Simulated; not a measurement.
# Na2Ge2Ir2, a composed functional: a self-consistent calculation at fixed positions

Program: an electronic-structure code (development build), plane waves with its own PAW datasets. The cell is a known structure type with other elements put in, then strained and with its atoms displaced. It was generated, and needn't be a real material.

## Input

Lengths are in Å, energies in eV and positions fractional. Keys for the starting density, mixing and convergence are left out.

```yaml
crystal:
  lattice:
    - [-2.074857, 3.403903, 3.540669]
    - [4.319929, 0.022034, 0.078768]
    - [2.110924, 3.663963, -3.769434]
  atoms:
    - { symbol: Na, position: [0.652704, 0.672527, 0.424339] }
    - { symbol: Na, position: [0.232116, 0.776708, 0.759948] }
    - { symbol: Ge, position: [0.675907, 0.365493, 0.993089] }
    - { symbol: Ge, position: [0.987915, 0.322443, 0.35528] }
    - { symbol: Ir, position: [0.170497, 0.962587, 0.239168] }
    - { symbol: Ir, position: [0.783849, 0.944394, 0.790939] }
kpoints:
  mp_grid: { grid: [4, 5, 4], shift: [0.0, 0.5, 0.5] }
magnetization:
  spin_polarized: false
scf:
  occupations: { method: fermi_dirac, width: 0.0522 }
  lower_state_search: "off"
hamiltonian:
  pseudopotentials: { kind: paw }
  xc: { exchange: { pbe: 0.41, rpw86: 0.59 }, correlation: pbe }
basis:
  ecutwfc: 420
```

## Result

- Free energy: -35570.2633 eV per cell, -5928.3772 eV per atom (its zero depends on the PAW datasets)
- Energy extrapolated to zero smearing: -35570.2439 eV per cell
- Valence electrons: 80
- k-points at the start of the run: 40
- Spin: not polarised

Electrons near each atom are the smooth valence density's integral over a sphere (radii in Å: Na 1.40, Ge 1.40, Ir 1.40). The spheres may overlap, only waves up to 11 Å⁻¹ are summed, and the values aren't ionic charges.

| Atom | Electrons |
|---|---|
| Na 1 | 8.57 |
| Na 2 | 8.48 |
| Ge 3 | 13.26 |
| Ge 4 | 13.32 |
| Ir 5 | 15.87 |
| Ir 6 | 16.05 |

Long-wave Fourier components of the smooth valence density, as its integral over the cell times exp(-iG·r), in electrons:

| h k l | d, Å | Re | Im |
|---|---|---|---|
| 0 0 1 | 5.272 | 2.64 | -5.17 |
| 1 0 0 | 4.941 | 12.5 | 11.6 |
| 0 1 0 | 3.787 | 8.98 | 2.78 |
| 0 1 1 | 3.703 | -10.2 | -0.68 |
| 1 0 -1 | 3.687 | 4.85 | 14.9 |
| 1 -1 -1 | 3.667 | 5.35 | -11.7 |
| 1 -1 0 | 3.663 | 0.24 | -3.20 |
| 1 0 1 | 3.528 | -17.5 | -3.54 |
| 0 1 -1 | 2.687 | 12.6 | -10.2 |
| 0 0 2 | 2.636 | -12.0 | 18.5 |
| 1 -1 -2 | 2.616 | 12.9 | -7.68 |
| 1 -1 1 | 2.611 | -11.8 | -15.6 |
| 1 1 0 | 2.610 | 13.2 | -14.3 |
| 0 1 2 | 2.598 | -20.9 | -15.8 |

This state isn't known to be the ground state.
